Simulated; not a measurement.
# Ba2Ti2O6, PBE: a self-consistent calculation at fixed positions

Program: an electronic-structure code (development build), plane waves with its own PAW datasets. The cell matches entry 9014273 of the Crystallography Open Database, at 1.004 times its volume per atom.

## Input

Lengths are in Å, energies in eV and positions fractional. Keys for the starting density, mixing and convergence are left out.

```yaml
crystal:
  lattice:
    - [3.99140408, 0.0, 4.03145831]
    - [0.0, 3.99140408, 0.0]
    - [3.99140408, 0.0, -4.03145831]
  atoms:
    - { symbol: Ba, position: [0.0, 0.0, 0.0] }
    - { symbol: Ba, position: [0.5, 0.0, 0.5] }
    - { symbol: Ti, position: [0.3825, 0.5, 0.1175] }
    - { symbol: Ti, position: [0.8825, 0.5, 0.6175] }
    - { symbol: O, position: [0.2385, 0.5, 0.2615] }
    - { symbol: O, position: [0.7385, 0.5, 0.7615] }
    - { symbol: O, position: [0.368, 0.0, 0.132] }
    - { symbol: O, position: [0.868, 0.0, 0.632] }
    - { symbol: O, position: [0.118, 0.5, 0.882] }
    - { symbol: O, position: [0.618, 0.5, 0.382] }
kpoints:
  mp_grid: { grid: [3, 5, 3], shift: [0.5, 0.5, 0.5] }
magnetization:
  spin_polarized: true
scf:
  occupations: { method: fermi_dirac }
hamiltonian:
  pseudopotentials: { kind: paw }
  xc: pbe
basis:
  ecutwfc: 420
```

## Result

- Free energy: -20284.0479 eV per cell, -2028.4048 eV per atom (its zero depends on the PAW datasets)
- Energy extrapolated to zero smearing: -20284.0479 eV per cell
- Valence electrons: 80
- k-points at the start of the run: 12
- Spin: collinear, with every site's spin moment under 0.01 μB

Electrons near each atom are the smooth valence density's integral over a sphere (radii in Å: Ba 1.40, Ti 1.40, O 0.95). The spheres may overlap, only waves up to 11 Å⁻¹ are summed, and the values aren't ionic charges.

| Atom | Electrons |
|---|---|
| Ba 1 | 7.98 |
| Ba 2 | 7.98 |
| Ti 3 | 15.46 |
| Ti 4 | 15.46 |
| O 5 | 7.34 |
| O 6 | 7.34 |
| O 7 | 5.88 |
| O 8 | 5.88 |
| O 9 | 5.88 |
| O 10 | 5.88 |

Long-wave Fourier components of the smooth valence density, as its integral over the cell times exp(-iG·r), in electrons:

| h k l | d, Å | Re | Im |
|---|---|---|---|
| 1 0 -1 | 4.032 | 21.0 | -37.1 |
| 0 1 0 | 3.991 | -17.0 | 0.00 |
| 1 0 1 | 3.991 | -17.0 | 0.00 |
| 0 0 2 | 2.836 | -0.72 | -13.1 |
| 1 1 -1 | 2.836 | -0.72 | 13.1 |
| 1 -1 -1 | 2.836 | -0.72 | 13.1 |
| 2 0 0 | 2.836 | -0.72 | 13.1 |
| 1 1 1 | 2.822 | 11.4 | 0.00 |
| 1 -1 1 | 2.822 | 11.4 | 0.00 |
| 0 1 2 | 2.312 | 8.36 | -4.02 |
| 0 1 -2 | 2.312 | 8.36 | 4.02 |
| 2 1 0 | 2.312 | 8.36 | 4.02 |
| 2 -1 0 | 2.312 | 8.36 | 4.02 |
| 2 0 -2 | 2.016 | -13.8 | 1.85 |

This state isn't known to be the ground state.
